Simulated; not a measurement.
# PtIn2, a composed functional: a self-consistent calculation at fixed positions

Program: an electronic-structure code (development build), plane waves with its own PAW datasets. The cell matches entry 9009034 of the Crystallography Open Database, at 1.036 times its volume per atom.

## Input

Lengths are in Å, energies in eV and positions fractional. Keys for the starting density, mixing and convergence are left out.

```yaml
crystal:
  lattice:
    - [0.0, 3.214391, 3.214391]
    - [3.214391, 0.0, 3.214391]
    - [3.214391, 3.214391, 0.0]
  atoms:
    - { symbol: Pt, position: [0.0, 0.0, 0.0] }
    - { symbol: In, position: [0.25, 0.25, 0.25] }
    - { symbol: In, position: [0.75, 0.75, 0.75] }
kpoints:
  mp_grid: { grid: [5, 5, 5], shift: [0.0, 0.0, 0.0] }
magnetization:
  spin_polarized: false
scf:
  occupations: { method: cold, width: 0.1401 }
  lower_state_search: "off"
hamiltonian:
  pseudopotentials: { kind: paw }
  xc:
    exchange: { pbe: { weight: 1.0, kappa: 1.247, mu: 0.2307 } }
    correlation: lda
basis:
  ecutwfc: 420
```

## Result

- Free energy: -23982.3523 eV per cell, -7994.1174 eV per atom (its zero depends on the PAW datasets)
- Energy extrapolated to zero smearing: -23982.3491 eV per cell
- Valence electrons: 44
- k-points at the start of the run: 10
- Spin: not polarised

Electrons near each atom are the smooth valence density's integral over a sphere (radii in Å: Pt 1.40, In 1.40). The spheres may overlap, only waves up to 11 Å⁻¹ are summed, and the values aren't ionic charges.

| Atom | Electrons |
|---|---|
| Pt 1 | 17.15 |
| In 2 | 11.54 |
| In 3 | 11.54 |

Long-wave Fourier components of the smooth valence density, as its integral over the cell times exp(-iG·r), in electrons:

| h k l | d, Å | Re | Im |
|---|---|---|---|
| 0 1 0 | 3.712 | 12.9 | 0.00 |
| 1 0 0 | 3.712 | 12.9 | 0.00 |
| 1 1 1 | 3.712 | 12.9 | 0.00 |
| 0 0 1 | 3.712 | 12.9 | 0.00 |
| 0 1 1 | 3.214 | -4.42 | 0.00 |
| 1 0 1 | 3.214 | -4.42 | 0.00 |
| 1 1 0 | 3.214 | -4.42 | 0.00 |
| 0 1 -1 | 2.273 | 19.1 | 0.00 |
| 1 0 -1 | 2.273 | 19.1 | 0.00 |
| 1 1 2 | 2.273 | 19.1 | 0.00 |
| 1 2 1 | 2.273 | 19.1 | 0.00 |
| 1 -1 0 | 2.273 | 19.1 | 0.00 |
| 2 1 1 | 2.273 | 19.1 | 0.00 |
| 2 2 1 | 1.938 | 5.98 | 0.00 |

This state isn't known to be the ground state.
